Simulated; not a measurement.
# Cu2Pt2S2, HSE06: a self-consistent calculation at fixed positions

Program: an electronic-structure code (development build), plane waves with its own PAW datasets. The cell is a known structure type with other elements put in, then strained and with its atoms displaced. It was generated, and needn't be a real material.

## Input

Lengths are in Å, energies in eV and positions fractional. Keys for the starting density, mixing and convergence are left out.

```yaml
crystal:
  lattice:
    - [1.989256, 3.243949, 0.000235]
    - [1.989521, -3.244112, -0.000571]
    - [0.000659, -0.00097, -7.807984]
  atoms:
    - { symbol: Cu, position: [0.403291, 0.5126, 0.737806], spin: 1.0 }
    - { symbol: Cu, position: [0.480049, 0.435155, 0.242276], spin: 1.0 }
    - { symbol: Pt, position: [0.906298, 0.978731, 0.496122] }
    - { symbol: Pt, position: [0.076628, 0.02656, 0.017753] }
    - { symbol: S, position: [0.760003, 0.213303, 0.731994] }
    - { symbol: S, position: [0.282581, 0.811723, 0.239518] }
kpoints:
  mp_grid: { grid: [3, 3, 1], shift: [0, 0, 0] }
magnetization:
  spin_polarized: true
scf:
  occupations: { method: fermi_dirac }
hamiltonian:
  pseudopotentials: { kind: paw }
  xc: hse06
basis:
  ecutwfc: 420
```

## Result

The hybrid ran on the mesh above. Its free energy and density were then corrected to a 5×5×3 mesh, by adding the change that a PBE run showed between the two meshes.

- Free energy: -40101.5345 eV per cell, -6683.5891 eV per atom (its zero depends on the PAW datasets)
- Valence electrons: 86
- k-points at the start of the run: 5
- Spin: collinear
- Total spin moment of the cell: about 0.2 μB

Electrons near each atom are the smooth valence density's integral over a sphere (radii in Å: Cu 1.40, Pt 1.40, S 1.32). The spheres may overlap, only waves up to 11 Å⁻¹ are summed, and the values aren't ionic charges. The spin moments are the program's own, from other spheres that don't overlap.

| Atom | Electrons | Spin moment, μB |
|---|---|---|
| Cu 1 | 18.93 | 0.02 |
| Cu 2 | 19.38 | 0.01 |
| Pt 3 | 16.94 | 0.10 |
| Pt 4 | 16.99 | 0.02 |
| S 5 | 5.67 | 0.02 |
| S 6 | 6.01 | 0.02 |

Long-wave Fourier components of the smooth valence density, as its integral over the cell times exp(-iG·r), in electrons:

| h k l | d, Å | Re | Im |
|---|---|---|---|
| 0 0 1 | 7.808 | -0.86 | -2.29 |
| 0 0 2 | 3.904 | -12.8 | -7.68 |
| 0 1 0 | 3.392 | -3.68 | -5.47 |
| 1 0 0 | 3.392 | -7.56 | -9.55 |
| 1 -1 0 | 3.244 | 41.9 | 7.21 |
| 0 1 1 | 3.111 | -1.71 | -6.35 |
| 1 0 1 | 3.111 | 1.47 | -9.51 |
| 1 0 -1 | 3.111 | -0.11 | -13.3 |
| 0 1 -1 | 3.111 | 2.45 | -0.18 |
| 1 -1 -1 | 2.996 | 15.0 | -5.14 |
| 1 -1 1 | 2.995 | -14.1 | -13.2 |
| 0 0 3 | 2.603 | 0.84 | -3.60 |
| 0 1 2 | 2.561 | 41.5 | 5.49 |
| 1 0 2 | 2.560 | 37.7 | 11.7 |

This state isn't known to be the ground state.
